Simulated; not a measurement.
# B6V4, r2SCAN: a self-consistent calculation at fixed positions

Program: an electronic-structure code (development build), plane waves with its own PAW datasets. The cell is strained, with displaced atoms. It was generated, and needn't be a real material.

## Input

Lengths are in Å, energies in eV and positions fractional. Keys for the starting density, mixing and convergence are left out.

```yaml
crystal:
  lattice:
    - [3.153905, 0.013462, 0.024138]
    - [1.536413, -9.464548, -0.035144]
    - [-0.023539, -0.015289, -2.993355]
  atoms:
    - { symbol: B, position: [0.98001, 0.958117, 0.734979] }
    - { symbol: B, position: [0.964237, 0.046287, 0.273648] }
    - { symbol: V, position: [0.473389, 0.135999, 0.781697] }
    - { symbol: V, position: [0.543708, 0.865995, 0.225873] }
    - { symbol: B, position: [0.136178, 0.776943, 0.799818] }
    - { symbol: B, position: [0.878192, 0.231357, 0.238115] }
    - { symbol: V, position: [0.683961, 0.587004, 0.709848] }
    - { symbol: V, position: [0.291945, 0.414441, 0.25399] }
    - { symbol: B, position: [0.835787, 0.328493, 0.735779] }
    - { symbol: B, position: [0.157642, 0.666361, 0.282012] }
kpoints:
  mp_grid: { grid: [6, 2, 6], shift: [0.5, 0.0, 0.5] }
magnetization:
  spin_polarized: false
scf:
  occupations: { method: methfessel_paxton, width: 0.0264 }
  lower_state_search: "off"
hamiltonian:
  pseudopotentials: { kind: paw }
  xc: r2scan
basis:
  ecutwfc: 500
```

## Result

- Free energy: -12614.3708 eV per cell, -1261.4371 eV per atom (its zero depends on the PAW datasets)
- Energy extrapolated to zero smearing: -12614.3707 eV per cell
- Valence electrons: 70
- k-points at the start of the run: 36
- Spin: not polarised

Electrons near each atom are the smooth valence density's integral over a sphere (radii in Å: B 1.15, V 1.40). The spheres may overlap, only waves up to 11 Å⁻¹ are summed, and the values aren't ionic charges.

| Atom | Electrons |
|---|---|
| B 1 | 3.57 |
| B 2 | 3.55 |
| V 3 | 12.75 |
| V 4 | 12.71 |
| B 5 | 3.36 |
| B 6 | 3.43 |
| V 7 | 12.55 |
| V 8 | 12.52 |
| B 9 | 3.23 |
| B 10 | 3.18 |

Long-wave Fourier components of the smooth valence density, as the integral over the cell of the density times exp(-iG·r), in electrons:

| h k l | d, Å | Re | Im |
|---|---|---|---|
| 0 1 0 | 9.471 | -1.43 | -0.14 |
| 0 2 0 | 4.735 | 4.58 | -0.02 |
| 0 3 0 | 3.157 | -9.53 | 0.43 |
| 1 0 0 | 3.115 | -15.9 | 0.98 |
| 1 1 0 | 3.107 | -10.5 | 0.96 |
| 0 0 1 | 2.993 | 0.40 | -0.37 |
| 0 1 1 | 2.862 | 6.50 | -0.79 |
| 0 1 -1 | 2.846 | 1.03 | -1.27 |
| 1 -1 0 | 2.831 | 2.78 | 1.90 |
| 1 2 0 | 2.812 | 7.84 | 1.15 |
| 0 2 1 | 2.542 | 21.6 | 1.05 |
| 0 2 -1 | 2.519 | -24.9 | 1.70 |
| 1 -2 0 | 2.434 | -8.30 | -1.09 |
| 1 3 0 | 2.414 | -3.21 | -1.04 |

This state isn't known to be the ground state.
